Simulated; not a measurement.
# H3Mn, PBE: a self-consistent calculation at fixed positions

Program: an electronic-structure code (development build), plane waves with its own PAW datasets. The cell is a known structure type with other elements put in, then strained and with its atoms displaced. It was generated, and needn't be a real material.

## Input

Lengths are in Å, energies in eV and positions fractional. Keys for the starting density, mixing and convergence are left out.

```yaml
crystal:
  lattice:
    - [3.097603, -0.056378, -0.00817]
    - [-0.056378, 3.07312, 0.001625]
    - [-0.00817, 0.001625, 3.078]
  atoms:
    - { symbol: H, position: [0.027402, 0.521489, 0.488885] }
    - { symbol: H, position: [0.505464, 0.008973, 0.500517] }
    - { symbol: H, position: [0.488359, 0.495128, 0.992632] }
    - { symbol: Mn, position: [0.992763, 0.968139, 0.984113] }
kpoints:
  mp_grid: { grid: [6, 6, 6], shift: [0.5, 0.0, 0.5] }
magnetization:
  spin_polarized: false
scf:
  occupations: { method: fermi_dirac }
  lower_state_search: "off"
hamiltonian:
  pseudopotentials: { kind: paw }
  xc: pbe
basis:
  ecutwfc: 420
```

## Result

- Free energy: -3943.4981 eV per cell, -985.8745 eV per atom (its zero depends on the PAW datasets)
- Energy extrapolated to zero smearing: -3943.4030 eV per cell
- Valence electrons: 18
- k-points at the start of the run: 108
- Spin: not polarised

Electrons near each atom are the smooth valence density's integral over a sphere (radii in Å: H 0.66, Mn 1.40). The spheres may overlap, only waves up to 11 Å⁻¹ are summed, and the values aren't ionic charges.

| Atom | Electrons |
|---|---|
| H 1 | 0.54 |
| H 2 | 0.53 |
| H 3 | 0.54 |
| Mn 4 | 14.11 |

Long-wave Fourier components of the smooth valence density, as its integral over the cell times exp(-iG·r), in electrons:

| h k l | d, Å | Re | Im |
|---|---|---|---|
| 1 0 0 | 3.096 | 9.85 | 0.35 |
| 0 0 1 | 3.078 | 9.78 | 1.04 |
| 0 1 0 | 3.072 | 9.60 | 2.15 |
| 1 -1 0 | 2.221 | 7.72 | -1.27 |
| 1 0 -1 | 2.189 | 7.72 | -0.37 |
| 1 0 1 | 2.177 | 7.60 | 1.14 |
| 0 1 1 | 2.175 | 7.31 | 2.37 |
| 0 1 -1 | 2.173 | 7.62 | 0.75 |
| 1 1 0 | 2.142 | 7.35 | 2.17 |
| 1 -1 -1 | 1.805 | 7.41 | -1.70 |
| 1 -1 1 | 1.798 | 7.57 | -0.31 |
| 1 1 -1 | 1.760 | 7.29 | 0.83 |
| 1 1 1 | 1.756 | 6.96 | 2.13 |
| 2 0 0 | 1.548 | 6.12 | 0.43 |

This state isn't known to be the ground state.
